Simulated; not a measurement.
# Au8Yb4, PBE: a self-consistent calculation at fixed positions

Program: an electronic-structure code (development build), plane waves with its own PAW datasets. The cell is strained, with displaced atoms. It was generated, and needn't be a real material.

## Input

Lengths are in Å, energies in eV and positions fractional. Keys for the starting density, mixing and convergence are left out.

```yaml
crystal:
  lattice:
    - [-1.869308, 1.874476, 4.538417]
    - [5.556881, 1.859116, 4.523822]
    - [1.853948, 5.5582, -4.51802]
  atoms:
    - { symbol: Au, position: [0.320954, 0.192216, 0.814655] }
    - { symbol: Au, position: [0.877083, 0.612768, 0.830498] }
    - { symbol: Au, position: [0.787535, 0.164897, 0.329654] }
    - { symbol: Au, position: [0.322906, 0.703842, 0.337909] }
    - { symbol: Au, position: [0.660438, 0.330131, 0.676165] }
    - { symbol: Au, position: [0.119851, 0.831736, 0.656606] }
    - { symbol: Au, position: [0.147106, 0.373025, 0.154289] }
    - { symbol: Au, position: [0.635284, 0.835432, 0.179114] }
    - { symbol: Yb, position: [0.981244, 0.029828, 0.954448] }
    - { symbol: Yb, position: [0.535681, 0.513696, 0.014774] }
    - { symbol: Yb, position: [0.48537, 0.967804, 0.487061] }
    - { symbol: Yb, position: [0.986328, 0.478719, 0.495197] }
kpoints:
  mp_grid: { grid: [4, 3, 3], shift: [0.5, 0.0, 0.0] }
magnetization:
  spin_polarized: false
scf:
  occupations: { method: fermi_dirac }
  lower_state_search: "off"
hamiltonian:
  pseudopotentials: { kind: paw }
  xc: pbe
basis:
  ecutwfc: 420
```

## Result

- Free energy: -160381.5141 eV per cell, -13365.1262 eV per atom (its zero depends on the PAW datasets)
- Energy extrapolated to zero smearing: -160381.2182 eV per cell
- Valence electrons: 248
- k-points at the start of the run: 18
- Spin: not polarised

Electrons near each atom are the smooth valence density's integral over a sphere (radii in Å: Au 1.40, Yb 1.40). The spheres may overlap, only waves up to 11 Å⁻¹ are summed, and the values aren't ionic charges.

| Atom | Electrons |
|---|---|
| Au 1 | 17.90 |
| Au 2 | 17.95 |
| Au 3 | 17.83 |
| Au 4 | 17.95 |
| Au 5 | 17.95 |
| Au 6 | 17.88 |
| Au 7 | 17.93 |
| Au 8 | 17.91 |
| Yb 9 | 22.13 |
| Yb 10 | 22.16 |
| Yb 11 | 22.24 |
| Yb 12 | 22.16 |

Long-wave Fourier components of the smooth valence density, as the integral over the cell of the density times exp(-iG·r), in electrons:

| h k l | d, Å | Re | Im |
|---|---|---|---|
| 0 0 1 | 6.863 | -3.15 | 2.84 |
| 0 1 0 | 6.862 | -6.72 | -1.54 |
| 0 1 1 | 5.242 | 1.41 | -8.23 |
| 1 1 0 | 4.700 | -0.84 | -10.8 |
| 1 0 -1 | 4.694 | 0.62 | -13.6 |
| 1 0 0 | 4.565 | 3.64 | 6.45 |
| 0 1 -1 | 4.538 | -19.6 | -6.79 |
| 1 1 -1 | 4.530 | 22.9 | -5.97 |
| 1 1 1 | 3.445 | 13.8 | 3.49 |
| 1 -1 -1 | 3.440 | 11.9 | -9.72 |
| 0 0 2 | 3.432 | 12.6 | 8.64 |
| 0 2 0 | 3.431 | 21.8 | 8.70 |
| 1 2 0 | 3.429 | 19.6 | 5.71 |
| 1 0 -2 | 3.426 | 2.05 | -6.62 |

This state isn't known to be the ground state.
